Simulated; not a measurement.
# O8Li2Fe2AsP, a composed functional: a self-consistent calculation at fixed positions

Program: an electronic-structure code (development build), plane waves with its own PAW datasets. The cell is a crystal's, with a point defect. It was generated, and needn't be a real material.

## Input

Lengths are in Å, energies in eV and positions fractional. Keys for the starting density, mixing and convergence are left out.

```yaml
crystal:
  lattice:
    - [2.75563, 4.275328, 0.010159]
    - [2.708251, -4.243635, -0.124644]
    - [0.127654, -0.100545, -6.029216]
  atoms:
    - { symbol: O, position: [0.695648, 0.761149, 0.750979] }
    - { symbol: O, position: [0.306033, 0.236889, 0.243538] }
    - { symbol: O, position: [0.769263, 0.705246, 0.25353] }
    - { symbol: O, position: [0.235839, 0.300637, 0.754405] }
    - { symbol: Li, position: [0.678364, 0.309913, 0.745654] }
    - { symbol: Li, position: [0.314489, 0.682156, 0.239329] }
    - { symbol: Fe, position: [0.985218, 0.997072, 0.000887] }
    - { symbol: Fe, position: [0.999403, 0.994428, 0.496784] }
    - { symbol: As, position: [0.350896, 0.662906, 0.751108] }
    - { symbol: P, position: [0.648805, 0.35057, 0.254512] }
    - { symbol: O, position: [0.249075, 0.747282, 0.962356] }
    - { symbol: O, position: [0.753738, 0.246872, 0.458566] }
    - { symbol: O, position: [0.752812, 0.233222, 0.047791] }
    - { symbol: O, position: [0.252646, 0.753, 0.548763] }
kpoints:
  mp_grid: { grid: [4, 4, 3], shift: [0.5, 0.0, 0.0] }
magnetization:
  spin_polarized: false
scf:
  occupations: { method: fermi_dirac, width: 0.0847 }
  lower_state_search: "off"
hamiltonian:
  pseudopotentials: { kind: paw }
  xc: { exchange: r2scan, correlation: pbe }
basis:
  ecutwfc: 500
```

## Result

- Free energy: -19554.0341 eV per cell, -1396.7167 eV per atom (its zero depends on the PAW datasets)
- Energy extrapolated to zero smearing: -19554.0340 eV per cell
- Valence electrons: 106
- k-points at the start of the run: 24
- Spin: not polarised

Electrons near each atom are the smooth valence density's integral over a sphere (radii in Å: O 0.95, Li 1.40, Fe 1.40, As 1.40, P 1.39). The spheres may overlap, only waves up to 11 Å⁻¹ are summed, and the values aren't ionic charges.

| Atom | Electrons |
|---|---|
| O 1 | 5.96 |
| O 2 | 5.89 |
| O 3 | 5.88 |
| O 4 | 5.90 |
| Li 5 | 3.45 |
| Li 6 | 3.63 |
| Fe 7 | 15.59 |
| Fe 8 | 15.45 |
| As 9 | 19.29 |
| P 10 | 9.04 |
| O 11 | 6.11 |
| O 12 | 6.01 |
| O 13 | 5.91 |
| O 14 | 6.28 |

Long-wave Fourier components of the smooth valence density, as its integral over the cell times exp(-iG·r), in electrons:

| h k l | d, Å | Re | Im |
|---|---|---|---|
| 0 0 1 | 6.023 | 0.48 | 9.05 |
| 1 0 0 | 4.622 | 13.9 | -6.18 |
| 0 1 0 | 4.571 | 15.6 | 8.71 |
| 1 -1 0 | 4.258 | 16.2 | 9.72 |
| 0 1 1 | 3.738 | -13.1 | -5.24 |
| 1 0 1 | 3.699 | 12.8 | -5.53 |
| 1 0 -1 | 3.635 | -12.9 | 6.02 |
| 0 1 -1 | 3.551 | 13.1 | 4.89 |
| 1 -1 -1 | 3.532 | 16.6 | 5.64 |
| 1 -1 1 | 3.424 | -16.1 | -1.55 |
| 0 0 2 | 3.011 | 5.38 | -0.51 |
| 1 1 0 | 2.730 | 35.8 | 1.60 |
| 0 1 2 | 2.578 | 29.5 | -6.17 |
| 1 0 2 | 2.544 | 29.1 | 7.68 |

This state isn't known to be the ground state.
